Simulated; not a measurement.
# H2O4Rh2, r2SCAN: a self-consistent calculation at fixed positions

Program: an electronic-structure code (development build), plane waves with its own PAW datasets. The cell is a known structure type with other elements put in, at an estimated volume. It was generated, and needn't be a real material.

## Input

Lengths are in Å, energies in eV and positions fractional. Keys for the starting density, mixing and convergence are left out.

```yaml
crystal:
  lattice:
    - [4.81819586, 0.0, 0.0]
    - [0.0, 4.17699099, 0.0]
    - [0.0, 0.0, 2.99534249]
  atoms:
    - { symbol: H, position: [0.52, 0.213, 0.0] }
    - { symbol: H, position: [0.02, 0.787, 0.5] }
    - { symbol: O, position: [0.636, 0.018, 0.0] }
    - { symbol: O, position: [0.136, 0.982, 0.5] }
    - { symbol: O, position: [0.362, 0.478, 0.0] }
    - { symbol: O, position: [0.862, 0.522, 0.5] }
    - { symbol: Rh, position: [0.0, 0.26438, 0.0] }
    - { symbol: Rh, position: [0.5, 0.73562, 0.5] }
kpoints:
  mp_grid: { grid: [4, 4, 6], shift: [0.5, 0.5, 0.0] }
magnetization:
  spin_polarized: false
scf:
  occupations: { method: fermi_dirac, width: 0.1389 }
  lower_state_search: "off"
hamiltonian:
  pseudopotentials: { kind: paw }
  xc: r2scan
basis:
  ecutwfc: 500
```

## Result

- Free energy: -15133.9140 eV per cell, -1891.7392 eV per atom (its zero depends on the PAW datasets)
- Energy extrapolated to zero smearing: -15133.9127 eV per cell
- Valence electrons: 60
- k-points at the start of the run: 16
- Spin: not polarised

Electrons near each atom are the smooth valence density's integral over a sphere (radii in Å: H 0.66, O 0.95, Rh 1.40). The spheres may overlap, only waves up to 11 Å⁻¹ are summed, and the values aren't ionic charges.

| Atom | Electrons |
|---|---|
| H 1 | 1.12 |
| H 2 | 1.12 |
| O 3 | 5.98 |
| O 4 | 5.98 |
| O 5 | 5.87 |
| O 6 | 5.87 |
| Rh 7 | 17.01 |
| Rh 8 | 17.01 |

Long-wave Fourier components of the smooth valence density, as the integral over the cell of the density times exp(-iG·r), in electrons:

| h k l | d, Å | Re | Im |
|---|---|---|---|
| 0 1 0 | 4.177 | -2.02 | 0.00 |
| 1 1 0 | 3.156 | -0.03 | -19.3 |
| 1 -1 0 | 3.156 | 0.03 | 19.3 |
| 1 0 1 | 2.544 | 7.07 | 0.04 |
| 1 0 -1 | 2.544 | 7.07 | 0.04 |
| 0 1 1 | 2.434 | 0.00 | -20.1 |
| 0 1 -1 | 2.434 | 0.00 | -20.1 |
| 2 0 0 | 2.409 | 15.8 | -0.25 |
| 1 1 1 | 2.173 | -1.63 | 10.1 |
| 1 1 -1 | 2.173 | -1.63 | 10.1 |
| 1 -1 1 | 2.173 | -1.63 | 10.1 |
| 1 -1 -1 | 2.173 | -1.63 | 10.1 |
| 0 2 0 | 2.088 | -2.24 | 0.00 |
| 2 1 0 | 2.087 | -0.98 | -12.6 |

This state isn't known to be the ground state.
